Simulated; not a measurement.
# SnB2O6MgAs2In2, r2SCAN: a self-consistent calculation at fixed positions

Program: an electronic-structure code (development build), plane waves with its own PAW datasets. The cell is a stack of two films. It was generated, and needn't be a real material.

## Input

Lengths are in Å, energies in eV and positions fractional. Keys for the starting density, mixing and convergence are left out.

```yaml
crystal:
  lattice:
    - [4.820459, -0.025821, -0.01925]
    - [0.029244, -5.35861, 0.015618]
    - [-0.028937, -0.020728, 7.138718]
  atoms:
    - { symbol: Sn, position: [0.433971, 0.999551, 0.044383] }
    - { symbol: B, position: [0.444226, 0.478015, 0.253152] }
    - { symbol: B, position: [0.976241, 0.890515, 0.310946] }
    - { symbol: O, position: [0.603449, 0.339269, 0.172758] }
    - { symbol: O, position: [0.594308, 0.50645, 0.425223] }
    - { symbol: O, position: [0.1718, 0.417915, 0.294491] }
    - { symbol: O, position: [0.796042, 0.014768, 0.413115] }
    - { symbol: O, position: [0.811198, 0.841343, 0.166285] }
    - { symbol: O, position: [0.257175, 0.969009, 0.297245] }
    - { symbol: Mg, position: [0.950033, 0.509108, 0.052512] }
    - { symbol: As, position: [0.708778, 0.409555, 0.813016] }
    - { symbol: As, position: [0.192014, 0.89463, 0.678036] }
    - { symbol: In, position: [0.205515, 0.424976, 0.733571] }
    - { symbol: In, position: [0.69871, 0.909341, 0.739503] }
kpoints:
  mp_grid: { grid: [4, 4, 3], shift: [0.5, 0.0, 0.5] }
magnetization:
  spin_polarized: false
scf:
  occupations: { method: fermi_dirac }
  lower_state_search: "off"
hamiltonian:
  pseudopotentials: { kind: paw }
  xc: r2scan
basis:
  ecutwfc: 500
```

## Result

- Free energy: -32634.8531 eV per cell, -2331.0609 eV per atom (its zero depends on the PAW datasets)
- Energy extrapolated to zero smearing: -32634.7839 eV per cell
- Valence electrons: 122
- k-points at the start of the run: 24
- Spin: not polarised

Electrons near each atom are the smooth valence density's integral over a sphere (radii in Å: Sn 1.40, B 1.15, O 0.95, Mg 1.40, As 1.40, In 1.40). The spheres may overlap, only waves up to 11 Å⁻¹ are summed, and the values aren't ionic charges.

| Atom | Electrons |
|---|---|
| Sn 1 | 12.40 |
| B 2 | 5.93 |
| B 3 | 5.60 |
| O 4 | 6.03 |
| O 5 | 5.65 |
| O 6 | 5.80 |
| O 7 | 5.81 |
| O 8 | 5.97 |
| O 9 | 5.82 |
| Mg 10 | 9.74 |
| As 11 | 14.54 |
| As 12 | 14.26 |
| In 13 | 11.68 |
| In 14 | 11.73 |

Long-wave Fourier components of the smooth valence density, as its integral over the cell times exp(-iG·r), in electrons:

| h k l | d, Å | Re | Im |
|---|---|---|---|
| 0 0 1 | 7.138 | 8.95 | 10.1 |
| 0 1 0 | 5.358 | 1.52 | 1.36 |
| 1 0 0 | 4.820 | -3.89 | 4.64 |
| 0 1 1 | 4.298 | -8.25 | -6.54 |
| 0 1 -1 | 4.273 | -3.53 | -2.98 |
| 1 0 -1 | 4.010 | -4.33 | 6.13 |
| 1 0 1 | 3.980 | -3.86 | 9.31 |
| 1 1 0 | 3.603 | -4.22 | -0.43 |
| 0 0 2 | 3.569 | -28.9 | -6.14 |
| 1 -1 0 | 3.564 | -7.22 | -13.0 |
| 1 1 -1 | 3.219 | -22.3 | -9.76 |
| 1 1 1 | 3.214 | -13.3 | 0.53 |
| 1 -1 -1 | 3.202 | -15.3 | -4.65 |
| 1 -1 1 | 3.176 | -17.4 | -15.1 |

This state isn't known to be the ground state.
